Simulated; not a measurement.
# Co2Cl4, a composed functional: a self-consistent calculation at fixed positions

Program: an electronic-structure code (development build), plane waves with its own PAW datasets. The cell is strained, with displaced atoms. It was generated, and needn't be a real material.

## Input

Lengths are in Å, energies in eV and positions fractional. Keys for the starting density, mixing and convergence are left out.

```yaml
crystal:
  lattice:
    - [5.243523, 3.222459, 0.01838]
    - [-1.662138, 3.074018, -0.051532]
    - [-1.648061, 0.93589, 5.738882]
  atoms:
    - { symbol: Co, position: [0.00564, 0.997596, 0.982081], spin: 3.0 }
    - { symbol: Co, position: [0.473883, 0.476361, 0.977395], spin: 3.0 }
    - { symbol: Cl, position: [0.275144, 0.071412, 0.802105], spin: 0.0 }
    - { symbol: Cl, position: [0.779256, 0.576849, 0.786045], spin: 0.0 }
    - { symbol: Cl, position: [0.226005, 0.349229, 0.22417], spin: 0.0 }
    - { symbol: Cl, position: [0.679451, 0.885881, 0.232185], spin: 0.0 }
kpoints:
  mp_grid: { grid: [3, 5, 3], shift: [0, 0, 0] }
magnetization:
  spin_polarized: true
scf:
  occupations: { method: fermi_dirac }
hamiltonian:
  pseudopotentials: { kind: paw }
  xc:
    exchange: pbe
    correlation: pbe
    exx: { coeff: 0.21, omega: 0.261 }
basis:
  ecutwfc: 420
```

## Result

- Free energy: -14574.6309 eV per cell, -2429.1051 eV per atom (its zero depends on the PAW datasets)
- Energy extrapolated to zero smearing: -14574.6309 eV per cell
- Valence electrons: 62
- k-points at the start of the run: 23
- Spin: collinear
- Total spin moment of the cell: about 6.0 μB

Electrons near each atom are the smooth valence density's integral over a sphere (radii in Å: Co 1.39, Cl 1.28). The spheres may overlap, only waves up to 11 Å⁻¹ are summed, and the values aren't ionic charges. The spin moments are the program's own, from other spheres that don't overlap.

| Atom | Electrons | Spin moment, μB |
|---|---|---|
| Co 1 | 16.35 | 2.54 |
| Co 2 | 16.49 | 2.57 |
| Cl 3 | 6.49 | 0.13 |
| Cl 4 | 6.33 | 0.12 |
| Cl 5 | 6.33 | 0.14 |
| Cl 6 | 6.27 | 0.13 |

Long-wave Fourier components of the smooth valence density, as its integral over the cell times exp(-iG·r), in electrons:

| h k l | d, Å | Re | Im |
|---|---|---|---|
| 1 0 0 | 6.058 | -1.33 | -3.54 |
| 0 0 1 | 5.766 | 35.1 | 3.40 |
| 1 0 -1 | 4.578 | 0.16 | -4.93 |
| 1 0 1 | 3.865 | -0.04 | -2.38 |
| 0 1 0 | 3.366 | 0.89 | -2.27 |
| 0 1 1 | 3.312 | 0.00 | -3.19 |
| 1 1 0 | 3.072 | 13.6 | 0.86 |
| 2 0 0 | 3.029 | 11.8 | 1.69 |
| 1 -1 -1 | 2.907 | 13.5 | -3.16 |
| 1 1 1 | 2.904 | 29.2 | 7.58 |
| 2 0 -1 | 2.889 | 27.1 | 0.96 |
| 0 0 2 | 2.883 | 11.9 | 7.87 |
| 1 -1 0 | 2.829 | 29.1 | -1.22 |
| 1 0 -2 | 2.792 | 0.22 | -1.97 |

This state isn't known to be the ground state.
